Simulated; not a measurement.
# I6Y2, a composed functional: a self-consistent calculation at fixed positions

Program: an electronic-structure code (development build), plane waves with its own PAW datasets. The cell is disordered. It was generated, and needn't be a real material.

## Input

Lengths are in Å, energies in eV and positions fractional. Keys for the starting density, mixing and convergence are left out.

```yaml
crystal:
  lattice:
    - [7.578695, 0.903057, -1.299784]
    - [0.768187, 7.473304, 1.847911]
    - [-1.487552, -0.646709, 6.563286]
  atoms:
    - { symbol: I, position: [0.959678, 0.714087, 0.986705] }
    - { symbol: I, position: [0.813565, 0.497738, 0.553197] }
    - { symbol: I, position: [0.571476, 0.533616, 0.89193] }
    - { symbol: I, position: [0.526319, 0.062092, 0.686222] }
    - { symbol: I, position: [0.936147, 0.176259, 0.0018] }
    - { symbol: I, position: [0.375629, 0.388202, 0.23237] }
    - { symbol: "Y", position: [0.429431, 0.892337, 0.165444] }
    - { symbol: "Y", position: [0.099052, 0.852778, 0.531087] }
kpoints:
  mp_grid: { grid: [3, 3, 3], shift: [0.5, 0.5, 0.5] }
magnetization:
  spin_polarized: false
scf:
  occupations: { method: fermi_dirac, width: 0.0119 }
  lower_state_search: "off"
hamiltonian:
  pseudopotentials: { kind: paw }
  xc: { exchange: pbe, correlation: pbe }
basis:
  ecutwfc: 420
```

## Result

- Free energy: -52775.3795 eV per cell, -6596.9224 eV per atom (its zero depends on the PAW datasets)
- Energy extrapolated to zero smearing: -52775.3776 eV per cell
- Valence electrons: 124
- k-points at the start of the run: 14
- Spin: not polarised

Electrons near each atom are the smooth valence density's integral over a sphere (radii in Å: I 1.40, Y 1.40). The spheres may overlap, only waves up to 11 Å⁻¹ are summed, and the values aren't ionic charges.

| Atom | Electrons |
|---|---|
| I 1 | 14.99 |
| I 2 | 15.01 |
| I 3 | 15.00 |
| I 4 | 14.99 |
| I 5 | 15.03 |
| I 6 | 15.02 |
| Y 7 | 8.52 |
| Y 8 | 8.52 |

Long-wave Fourier components of the smooth valence density, as the integral over the cell of the density times exp(-iG·r), in electrons:

| h k l | d, Å | Re | Im |
|---|---|---|---|
| 0 1 0 | 7.466 | -12.1 | 1.45 |
| 1 0 0 | 6.930 | -5.71 | 13.0 |
| 0 0 1 | 6.098 | 18.9 | 8.36 |
| 1 0 -1 | 5.985 | 29.3 | 3.03 |
| 1 1 0 | 5.807 | 3.54 | -1.87 |
| 0 1 1 | 5.275 | -6.22 | 5.74 |
| 1 1 -1 | 4.681 | 4.55 | 5.01 |
| 1 -1 -1 | 4.659 | 5.47 | 31.4 |
| 1 -1 0 | 4.570 | 2.22 | -22.9 |
| 0 1 -1 | 4.314 | 2.45 | -3.49 |
| 1 1 1 | 3.850 | 20.4 | -1.28 |
| 1 0 1 | 3.848 | -13.4 | 0.73 |
| 2 0 -1 | 3.764 | 4.70 | 0.22 |
| 0 2 0 | 3.733 | 14.8 | -3.51 |

This state isn't known to be the ground state.
